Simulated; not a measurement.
# Au2InLu, PBEsol: a self-consistent calculation at fixed positions

Program: an electronic-structure code (development build), plane waves with its own PAW datasets. The cell is strained, with displaced atoms. It was generated, and needn't be a real material.

## Input

Lengths are in Å, energies in eV and positions fractional. Keys for the starting density, mixing and convergence are left out.

```yaml
crystal:
  lattice:
    - [-0.085949, 3.309859, 3.287052]
    - [3.288756, 0.001119, 3.199983]
    - [3.311738, 3.245772, -0.021862]
  atoms:
    - { symbol: Au, position: [0.275314, 0.240226, 0.210261] }
    - { symbol: Au, position: [0.766842, 0.769135, 0.727581] }
    - { symbol: In, position: [0.010291, 0.987353, 0.98416] }
    - { symbol: Lu, position: [0.527433, 0.518754, 0.475941] }
kpoints:
  mp_grid: { grid: [5, 5, 5], shift: [0.0, 0.5, 0.5] }
magnetization:
  spin_polarized: false
scf:
  occupations: { method: fermi_dirac }
  lower_state_search: "off"
hamiltonian:
  pseudopotentials: { kind: paw }
  xc: pbesol
basis:
  ecutwfc: 420
```

## Result

- Free energy: -46153.3592 eV per cell, -11538.3398 eV per atom (its zero depends on the PAW datasets)
- Energy extrapolated to zero smearing: -46153.3361 eV per cell
- Valence electrons: 76
- k-points at the start of the run: 63
- Spin: not polarised

Electrons near each atom are the smooth valence density's integral over a sphere (radii in Å: Au 1.40, In 1.40, Lu 1.40). The spheres may overlap, only waves up to 11 Å⁻¹ are summed, and the values aren't ionic charges.

| Atom | Electrons |
|---|---|
| Au 1 | 18.08 |
| Au 2 | 18.09 |
| In 3 | 11.70 |
| Lu 4 | 23.14 |

Long-wave Fourier components of the smooth valence density, as its integral over the cell times exp(-iG·r), in electrons:

| h k l | d, Å | Re | Im |
|---|---|---|---|
| 1 0 0 | 3.891 | -10.9 | 2.87 |
| 0 0 1 | 3.791 | -8.69 | -1.72 |
| 1 1 1 | 3.760 | -13.5 | 3.60 |
| 0 1 0 | 3.756 | -7.70 | 2.91 |
| 0 1 1 | 3.341 | 1.42 | -2.11 |
| 1 0 1 | 3.276 | 1.04 | -1.69 |
| 1 1 0 | 3.253 | 0.63 | -1.01 |
| 1 0 -1 | 2.370 | 36.7 | -11.4 |
| 1 -1 0 | 2.361 | 38.1 | -3.48 |
| 2 1 1 | 2.331 | 37.0 | -5.87 |
| 1 1 2 | 2.318 | 36.8 | 5.32 |
| 1 2 1 | 2.293 | 36.2 | -2.44 |
| 0 1 -1 | 2.286 | 36.1 | -7.71 |
| 1 -1 -1 | 2.039 | -5.40 | 0.69 |

This state isn't known to be the ground state.
